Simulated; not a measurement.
# SeHo2, PBE +U: a self-consistent calculation at fixed positions

Program: an electronic-structure code (development build), plane waves with its own PAW datasets. The cell is a known structure type with other elements put in, then strained and with its atoms displaced. It was generated, and needn't be a real material.

## Input

Lengths are in Å, energies in eV and positions fractional. Keys for the starting density, mixing and convergence are left out.

```yaml
crystal:
  lattice:
    - [-0.032084, 3.48717, 3.480154]
    - [3.695528, -0.000178, 3.448248]
    - [3.694191, 3.453928, 0.001158]
  atoms:
    - { symbol: Se, position: [0.036095, 0.927079, 0.996598] }
    - { symbol: Ho, position: [0.297127, 0.203815, 0.252402], spin: 4.0 }
    - { symbol: Ho, position: [0.724548, 0.817077, 0.737955], spin: 4.0 }
kpoints:
  mp_grid: { grid: [4, 5, 5], shift: [0.0, 0.0, 0.5] }
magnetization:
  spin_polarized: true
scf:
  occupations: { method: cold, width: 0.1148 }
hamiltonian:
  pseudopotentials: { kind: paw }
  xc: pbe
  hubbard:
    projectors: all-electron-ortho-atomic
    sites: [{ species: Ho, l: f, u: 4.83, j: 0.51 }]
basis:
  ecutwfc: 420
```

## Result

- Free energy: -28110.2527 eV per cell, -9370.0842 eV per atom (its zero depends on the PAW datasets)
- Energy extrapolated to zero smearing: -28110.2520 eV per cell
- Valence electrons: 58
- k-points at the start of the run: 51
- Spin: collinear
- Total spin moment of the cell: about 6.2 μB

Electrons near each atom are the smooth valence density's integral over a sphere (radii in Å: Se 1.40, Ho 1.40). The spheres may overlap, only waves up to 11 Å⁻¹ are summed, and the values aren't ionic charges. The spin moments are the program's own, from other spheres that don't overlap.

| Atom | Electrons | Spin moment, μB |
|---|---|---|
| Se 1 | 15.13 | -0.02 |
| Ho 2 | 19.01 | 3.04 |
| Ho 3 | 19.05 | 3.04 |

Long-wave Fourier components of the smooth valence density, as its integral over the cell times exp(-iG·r), in electrons:

| h k l | d, Å | Re | Im |
|---|---|---|---|
| 1 0 0 | 4.128 | 5.11 | -2.37 |
| 1 1 1 | 4.081 | 9.65 | 3.47 |
| 0 1 0 | 4.078 | 22.6 | 4.91 |
| 0 0 1 | 4.076 | 11.3 | 0.23 |
| 0 1 1 | 3.711 | -18.4 | 6.82 |
| 1 0 1 | 3.470 | -16.9 | -1.36 |
| 1 1 0 | 3.463 | -17.6 | 6.70 |
| 1 -1 0 | 2.546 | 27.8 | -6.19 |
| 1 0 -1 | 2.543 | 33.1 | -4.73 |
| 1 1 2 | 2.523 | 33.3 | 0.86 |
| 1 2 1 | 2.521 | 28.8 | 2.62 |
| 2 1 1 | 2.463 | 32.4 | -3.74 |
| 0 1 -1 | 2.440 | 30.0 | 1.88 |
| 1 -1 -1 | 2.222 | 17.5 | -5.95 |

This state isn't known to be the ground state. An open f shell has many self-consistent states, and a run often ends in a higher one.
